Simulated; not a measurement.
# C2CuRb, PBE: a self-consistent calculation at fixed positions

Program: an electronic-structure code (development build), plane waves with its own PAW datasets. The cell is strained, with displaced atoms. It was generated, and needn't be a real material.

## Input

Lengths are in Å, energies in eV and positions fractional. Keys for the starting density, mixing and convergence are left out.

```yaml
crystal:
  lattice:
    - [4.43948, -0.006676, 0.00028]
    - [-0.006676, 4.48316, -0.002848]
    - [0.000308, -0.00314, 4.913429]
  atoms:
    - { symbol: C, position: [0.999492, 0.988288, 0.390499] }
    - { symbol: C, position: [0.987109, 0.005426, 0.631454] }
    - { symbol: Cu, position: [0.019474, 0.977501, 0.969321] }
    - { symbol: Rb, position: [0.488358, 0.479878, 0.510909] }
kpoints:
  mp_grid: { grid: [4, 4, 4], shift: [0.0, 0.0, 0.0] }
magnetization:
  spin_polarized: false
scf:
  occupations: { method: fermi_dirac }
  lower_state_search: "off"
hamiltonian:
  pseudopotentials: { kind: paw }
  xc: pbe
basis:
  ecutwfc: 420
```

## Result

- Free energy: -10392.4985 eV per cell, -2598.1246 eV per atom (its zero depends on the PAW datasets)
- Energy extrapolated to zero smearing: -10392.4985 eV per cell
- Valence electrons: 36
- k-points at the start of the run: 36
- Spin: not polarised

Electrons near each atom are the smooth valence density's integral over a sphere (radii in Å: C 1.06, Cu 1.40, Rb 1.40). The spheres may overlap, only waves up to 11 Å⁻¹ are summed, and the values aren't ionic charges.

| Atom | Electrons |
|---|---|
| C 1 | 4.37 |
| C 2 | 4.71 |
| Cu 3 | 19.02 |
| Rb 4 | 7.45 |

Long-wave Fourier components of the smooth valence density, as its integral over the cell times exp(-iG·r), in electrons:

| h k l | d, Å | Re | Im |
|---|---|---|---|
| 0 0 1 | 4.913 | 5.30 | 4.05 |
| 0 1 0 | 4.483 | 17.0 | 1.70 |
| 1 0 0 | 4.439 | 17.0 | -2.19 |
| 0 1 -1 | 3.314 | 15.8 | -0.27 |
| 0 1 1 | 3.310 | 15.4 | 5.42 |
| 1 0 1 | 3.294 | 15.8 | 1.24 |
| 1 0 -1 | 3.294 | 15.4 | -4.44 |
| 1 -1 0 | 3.159 | 23.8 | -3.99 |
| 1 1 0 | 3.150 | 24.2 | 1.46 |
| 1 -1 1 | 2.659 | 6.96 | -0.33 |
| 1 -1 -1 | 2.656 | 6.09 | -6.35 |
| 1 1 -1 | 2.653 | 7.11 | -3.72 |
| 1 1 1 | 2.651 | 6.98 | 2.48 |
| 0 0 2 | 2.457 | 15.3 | 4.50 |

This state isn't known to be the ground state.
